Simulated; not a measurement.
# HSiYbCa, r2SCAN: a self-consistent calculation at fixed positions

Program: an electronic-structure code (development build), plane waves with its own PAW datasets. The cell is a known structure type with other elements put in, then strained and with its atoms displaced. It was generated, and needn't be a real material.

## Input

Lengths are in Å, energies in eV and positions fractional. Keys for the starting density, mixing and convergence are left out.

```yaml
crystal:
  lattice:
    - [4.367478, 0.037651, -0.03463]
    - [-2.151133, 3.615983, -0.028195]
    - [-0.040316, -0.061179, 4.737804]
  atoms:
    - { symbol: H, position: [0.704264, 0.362424, 0.919862] }
    - { symbol: Si, position: [0.290524, 0.605681, 0.468828] }
    - { symbol: Yb, position: [0.638456, 0.307032, 0.582591] }
    - { symbol: Ca, position: [0.036188, 0.002124, 0.964389] }
kpoints:
  mp_grid: { grid: [5, 5, 4], shift: [0.5, 0.0, 0.0] }
magnetization:
  spin_polarized: true
scf:
  occupations: { method: fermi_dirac, width: 0.0635 }
hamiltonian:
  pseudopotentials: { kind: paw }
  xc: r2scan
basis:
  ecutwfc: 500
```

## Result

- Free energy: -16281.6646 eV per cell, -4070.4162 eV per atom (its zero depends on the PAW datasets)
- Energy extrapolated to zero smearing: -16281.6451 eV per cell
- Valence electrons: 39
- k-points at the start of the run: 51
- Spin: collinear
- Total spin moment of the cell: about 0.8 μB

Electrons near each atom are the smooth valence density's integral over a sphere (radii in Å: H 0.66, Si 1.40, Yb 1.40, Ca 1.40). The spheres may overlap, only waves up to 11 Å⁻¹ are summed, and the values aren't ionic charges. The spin moments are the program's own, from other spheres that don't overlap.

| Atom | Electrons | Spin moment, μB |
|---|---|---|
| H 1 | 0.80 | 0.00 |
| Si 2 | 3.55 | 0.11 |
| Yb 3 | 22.60 | 0.45 |
| Ca 4 | 8.43 | 0.00 |

Long-wave Fourier components of the smooth valence density, as its integral over the cell times exp(-iG·r), in electrons:

| h k l | d, Å | Re | Im |
|---|---|---|---|
| 0 0 1 | 4.736 | -11.9 | 11.6 |
| 1 0 0 | 3.772 | -6.18 | 11.6 |
| 1 -1 0 | 3.715 | -3.77 | -16.4 |
| 0 1 0 | 3.634 | -1.94 | -16.6 |
| 1 0 -1 | 2.990 | 21.0 | -6.22 |
| 1 -1 -1 | 2.924 | 4.32 | 12.5 |
| 1 -1 1 | 2.922 | 19.7 | 6.66 |
| 0 1 -1 | 2.919 | 2.60 | 13.6 |
| 1 0 1 | 2.912 | 7.86 | -14.3 |
| 0 1 1 | 2.848 | 18.0 | 10.0 |
| 0 0 2 | 2.368 | 11.9 | -9.40 |
| 2 -1 0 | 2.183 | 17.1 | 0.51 |
| 1 1 0 | 2.134 | 16.4 | 3.13 |
| 1 -2 0 | 2.103 | 16.8 | -2.62 |

This state isn't known to be the ground state.
